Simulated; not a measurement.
# In2O6B2, a composed functional: a self-consistent calculation at fixed positions

Program: an electronic-structure code (development build), plane waves with its own PAW datasets. The cell is a slab in vacuum. It was generated, and needn't be a real material.

## Input

Lengths are in Å, energies in eV and positions fractional. Keys for the starting density, mixing and convergence are left out.

```yaml
crystal:
  lattice:
    - [4.823604, 0.0, 0.0]
    - [2.564944, -4.129713, 0.0]
    - [0.0, 0.0, 15.886289]
  atoms:
    - { symbol: In, position: [0.869085, 0.868677, 0.116559] }
    - { symbol: In, position: [0.222651, 0.177011, 0.274753] }
    - { symbol: O, position: [0.490395, 0.916624, 0.036159] }
    - { symbol: O, position: [0.919857, 0.201522, 0.040287] }
    - { symbol: O, position: [0.211299, 0.499792, 0.039086] }
    - { symbol: O, position: [0.254804, 0.806768, 0.199298] }
    - { symbol: O, position: [0.839856, 0.532192, 0.19459] }
    - { symbol: O, position: [0.544144, 0.236076, 0.194142] }
    - { symbol: B, position: [0.207653, 0.192436, 0.040172] }
    - { symbol: B, position: [0.548175, 0.515581, 0.196725] }
kpoints:
  mp_grid: { grid: [5, 4, 1], shift: [0.0, 0.0, 0.0] }
magnetization:
  spin_polarized: false
scf:
  occupations: { method: fermi_dirac, width: 0.0677 }
  lower_state_search: "off"
hamiltonian:
  pseudopotentials: { kind: paw }
  xc: { exchange: { pbe: 0.35, rpw86: 0.65 }, correlation: lyp }
basis:
  ecutwfc: 420
```

## Result

- Free energy: -14998.5013 eV per cell, -1499.8501 eV per atom (its zero depends on the PAW datasets)
- Energy extrapolated to zero smearing: -14998.4533 eV per cell
- Valence electrons: 68
- k-points at the start of the run: 11
- Spin: not polarised

Electrons near each atom are the smooth valence density's integral over a sphere (radii in Å: In 1.40, O 0.95, B 1.15). The spheres may overlap, only waves up to 11 Å⁻¹ are summed, and the values aren't ionic charges.

| Atom | Electrons |
|---|---|
| In 1 | 11.78 |
| In 2 | 11.48 |
| O 3 | 5.80 |
| O 4 | 5.75 |
| O 5 | 5.64 |
| O 6 | 5.91 |
| O 7 | 5.84 |
| O 8 | 5.93 |
| B 9 | 5.18 |
| B 10 | 5.05 |

Long-wave Fourier components of the smooth valence density, as the integral over the cell of the density times exp(-iG·r), in electrons:

| h k l | d, Å | Re | Im |
|---|---|---|---|
| 0 0 1 | 15.886 | 34.6 | -45.3 |
| 0 0 2 | 7.943 | -7.71 | -29.8 |
| 0 0 3 | 5.295 | -3.31 | -1.59 |
| 1 1 0 | 4.232 | -7.78 | 0.05 |
| 0 1 0 | 4.130 | 7.34 | -4.56 |
| 1 0 0 | 4.098 | 4.94 | -5.74 |
| 1 1 1 | 4.089 | -2.32 | 10.0 |
| 1 1 -1 | 4.089 | -0.23 | -0.04 |
| 0 1 1 | 3.997 | -0.01 | -1.56 |
| 0 1 -1 | 3.997 | 7.57 | 7.01 |
| 0 0 4 | 3.972 | 11.8 | -4.53 |
| 1 0 1 | 3.968 | -0.60 | 0.24 |
| 1 0 -1 | 3.968 | 8.50 | 5.07 |
| 1 1 2 | 3.735 | 9.70 | 2.51 |

This state isn't known to be the ground state.
